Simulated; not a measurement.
# Bi2Cd2Cl2S4, PBE: a self-consistent calculation at fixed positions

Program: an electronic-structure code (development build), plane waves with its own PAW datasets. The cell is a known structure type with other elements put in, at an estimated volume. It was generated, and needn't be a real material.

## Input

Lengths are in Å, energies in eV and positions fractional. Keys for the starting density, mixing and convergence are left out.

```yaml
crystal:
  lattice:
    - [0.0, 3.996752, 0.0]
    - [6.46384, -1.998376, 0.0]
    - [0.17829, 0.0, -9.545912]
  atoms:
    - { symbol: Bi, position: [0.28313, 0.56626, 0.30409] }
    - { symbol: Bi, position: [0.71687, 0.43374, 0.69591] }
    - { symbol: Cd, position: [0.0, 0.0, 0.5] }
    - { symbol: Cd, position: [0.0, 0.0, 0.0] }
    - { symbol: Cl, position: [0.63792, 0.27584, 0.0724] }
    - { symbol: Cl, position: [0.36208, 0.72416, 0.9276] }
    - { symbol: S, position: [0.9196, 0.8392, 0.2559] }
    - { symbol: S, position: [0.0804, 0.1608, 0.7441] }
    - { symbol: S, position: [0.3567, 0.7134, 0.5534] }
    - { symbol: S, position: [0.6433, 0.2866, 0.4466] }
kpoints:
  mp_grid: { grid: [5, 3, 2], shift: [0.0, 0.5, 0.5] }
magnetization:
  spin_polarized: false
scf:
  occupations: { method: fermi_dirac, width: 0.0302 }
  lower_state_search: "off"
hamiltonian:
  pseudopotentials: { kind: paw }
  xc: pbe
basis:
  ecutwfc: 420
```

## Result

- Free energy: -47075.6022 eV per cell, -4707.5602 eV per atom (its zero depends on the PAW datasets)
- Energy extrapolated to zero smearing: -47075.6022 eV per cell
- Valence electrons: 108
- k-points at the start of the run: 15
- Spin: not polarised

Electrons near each atom are the smooth valence density's integral over a sphere (radii in Å: Bi 1.40, Cd 1.40, Cl 1.28, S 1.32). The spheres may overlap, only waves up to 11 Å⁻¹ are summed, and the values aren't ionic charges.

| Atom | Electrons |
|---|---|
| Bi 1 | 12.65 |
| Bi 2 | 12.65 |
| Cd 3 | 18.67 |
| Cd 4 | 18.53 |
| Cl 5 | 6.16 |
| Cl 6 | 6.16 |
| S 7 | 5.32 |
| S 8 | 5.32 |
| S 9 | 5.30 |
| S 10 | 5.30 |

Long-wave Fourier components of the smooth valence density, as its integral over the cell times exp(-iG·r), in electrons:

| h k l | d, Å | Re | Im |
|---|---|---|---|
| 0 0 1 | 9.546 | -8.27 | 0.00 |
| 0 1 0 | 6.463 | 14.1 | 0.00 |
| 0 1 1 | 5.399 | 16.2 | 0.00 |
| 0 1 -1 | 5.306 | -1.59 | 0.00 |
| 0 0 2 | 4.773 | 21.0 | 0.00 |
| 0 1 2 | 3.874 | 30.2 | 0.00 |
| 1 0 0 | 3.818 | 22.5 | 0.00 |
| 1 -1 0 | 3.818 | 22.5 | 0.00 |
| 0 1 -2 | 3.806 | 46.4 | 0.00 |
| 1 0 1 | 3.552 | -9.05 | 0.00 |
| 1 -1 -1 | 3.552 | -9.05 | 0.00 |
| 1 0 -1 | 3.538 | 8.85 | 0.00 |
| 1 -1 1 | 3.538 | 8.85 | 0.00 |
| 0 2 0 | 3.231 | 24.2 | 0.00 |

This state isn't known to be the ground state.
